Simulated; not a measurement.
# O4Cs4Ti4, r2SCAN: a self-consistent calculation at fixed positions

Program: an electronic-structure code (development build), plane waves with its own PAW datasets. The cell is a known structure type with other elements put in, at an estimated volume. It was generated, and needn't be a real material.

## Input

Lengths are in Å, energies in eV and positions fractional. Keys for the starting density, mixing and convergence are left out.

```yaml
crystal:
  lattice:
    - [0.0, 0.0, 5.59786679]
    - [5.31617481, -5.31617481, 2.79893339]
    - [5.31617481, 5.31617481, -2.79893339]
  atoms:
    - { symbol: O, position: [0.75, 0.18, 0.18] }
    - { symbol: O, position: [0.07, 0.18, 0.82] }
    - { symbol: O, position: [0.75, 0.82, 0.82] }
    - { symbol: O, position: [0.43, 0.82, 0.18] }
    - { symbol: Cs, position: [0.25, 0.18, 0.18] }
    - { symbol: Cs, position: [0.57, 0.18, 0.82] }
    - { symbol: Cs, position: [0.25, 0.82, 0.82] }
    - { symbol: Cs, position: [0.93, 0.82, 0.18] }
    - { symbol: Ti, position: [0.897, 0.203, 0.497] }
    - { symbol: Ti, position: [0.9, 0.497, 0.797] }
    - { symbol: Ti, position: [0.603, 0.797, 0.503] }
    - { symbol: Ti, position: [0.6, 0.503, 0.203] }
kpoints:
  mp_grid: { grid: [4, 3, 3], shift: [0.0, 0.0, 0.0] }
magnetization:
  spin_polarized: false
scf:
  occupations: { method: fermi_dirac }
  lower_state_search: "off"
hamiltonian:
  pseudopotentials: { kind: paw }
  xc: r2scan
basis:
  ecutwfc: 500
```

## Result

- Free energy: -35028.5470 eV per cell, -2919.0456 eV per atom (its zero depends on the PAW datasets)
- Energy extrapolated to zero smearing: -35028.3051 eV per cell
- Valence electrons: 108
- k-points at the start of the run: 19
- Spin: not polarised

Electrons near each atom are the smooth valence density's integral over a sphere (radii in Å: O 0.95, Cs 1.40, Ti 1.40). The spheres may overlap, only waves up to 11 Å⁻¹ are summed, and the values aren't ionic charges.

| Atom | Electrons |
|---|---|
| O 1 | 5.56 |
| O 2 | 5.56 |
| O 3 | 5.56 |
| O 4 | 5.56 |
| Cs 5 | 6.76 |
| Cs 6 | 6.76 |
| Cs 7 | 6.76 |
| Cs 8 | 6.76 |
| Ti 9 | 10.39 |
| Ti 10 | 10.39 |
| Ti 11 | 10.39 |
| Ti 12 | 10.39 |

Long-wave Fourier components of the smooth valence density, as its integral over the cell times exp(-iG·r), in electrons:

| h k l | d, Å | Re | Im |
|---|---|---|---|
| 0 1 0 | 7.518 | 7.21 | 0.00 |
| 0 0 1 | 7.518 | 7.21 | 0.00 |
| 0 1 1 | 5.316 | -2.78 | 0.00 |
| 0 1 -1 | 5.316 | -2.78 | 0.00 |
| 1 0 0 | 4.953 | 0.00 | 22.6 |
| 1 0 -1 | 4.953 | 0.00 | -22.6 |
| 1 1 0 | 4.953 | 0.00 | -22.6 |
| 1 1 -1 | 4.953 | 0.00 | 22.6 |
| 0 2 0 | 3.759 | -21.1 | 0.00 |
| 0 0 2 | 3.759 | -21.1 | 0.00 |
| 1 2 0 | 3.624 | 0.00 | -7.14 |
| 1 2 -1 | 3.624 | 0.00 | 7.77 |
| 1 0 1 | 3.624 | 0.00 | 7.14 |
| 1 0 -2 | 3.624 | 0.00 | -7.77 |

This state isn't known to be the ground state.
